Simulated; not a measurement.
# BRu2Ge2, LDA: a self-consistent calculation at fixed positions

Program: an electronic-structure code (development build), plane waves with its own PAW datasets. The cell is a crystal's, with a point defect. It was generated, and needn't be a real material.

## Input

Lengths are in Å, energies in eV and positions fractional. Keys for the starting density, mixing and convergence are left out.

```yaml
crystal:
  lattice:
    - [-0.021398, 3.862512, 0.000295]
    - [3.899628, -0.021398, 0.005441]
    - [1.932772, 1.920213, -4.47823]
  atoms:
    - { symbol: B, position: [0.983428, 0.993856, 0.017374] }
    - { symbol: Ru, position: [0.743945, 0.240911, 0.511107], spin: 2, spin_axis: [-0.14208, 0.41116, -0.90042] }
    - { symbol: Ge, position: [0.252194, 0.748365, 0.498054] }
    - { symbol: Ru, position: [0.378886, 0.385217, 0.251427], spin: 2, spin_axis: [-0.33691, 0.73824, -0.58438] }
    - { symbol: Ge, position: [0.621678, 0.636011, 0.749271] }
kpoints:
  mp_grid: { grid: [5, 5, 4], shift: [0.0, 0.5, 0.5] }
magnetization:
  noncollinear: true
  spin_orbit: false
scf:
  occupations: { method: fermi_dirac }
hamiltonian:
  pseudopotentials: { kind: paw }
  xc: lda
basis:
  ecutwfc: 420
```

## Result

- Free energy: -20089.8123 eV per cell, -4017.9625 eV per atom (its zero depends on the PAW datasets)
- Energy extrapolated to zero smearing: -20089.7629 eV per cell
- Valence electrons: 63
- k-points at the start of the run: 50
- Spin: spinor wavefunctions, with every site's spin moment under 0.01 μB

Electrons near each atom are the smooth valence density's integral over a sphere (radii in Å: B 1.15, Ru 1.40, Ge 1.40). The spheres may overlap, only waves up to 11 Å⁻¹ are summed, and the values aren't ionic charges.

| Atom | Electrons |
|---|---|
| B 1 | 2.14 |
| Ru 2 | 16.04 |
| Ge 3 | 14.01 |
| Ru 4 | 16.11 |
| Ge 5 | 14.26 |

Long-wave Fourier components of the smooth valence density, as its integral over the cell times exp(-iG·r), in electrons:

| h k l | d, Å | Re | Im |
|---|---|---|---|
| 0 0 1 | 4.481 | -22.3 | -0.48 |
| 0 1 0 | 3.579 | -13.2 | 0.20 |
| 0 1 1 | 3.572 | -13.2 | 1.85 |
| 1 0 0 | 3.547 | -14.6 | 0.35 |
| 1 0 1 | 3.547 | -13.6 | -0.09 |
| 1 -1 0 | 2.759 | 1.04 | 1.66 |
| 1 1 1 | 2.729 | 1.01 | -1.56 |
| 0 1 -1 | 2.375 | 11.1 | -0.96 |
| 0 1 2 | 2.368 | 11.1 | -0.66 |
| 1 0 -1 | 2.363 | 12.7 | 1.74 |
| 1 0 2 | 2.363 | 13.2 | -1.69 |
| 1 -1 1 | 2.352 | 15.7 | 0.09 |
| 1 -1 -1 | 2.348 | 16.6 | -0.73 |
| 1 1 0 | 2.333 | 16.4 | -0.20 |

This state isn't known to be the ground state.
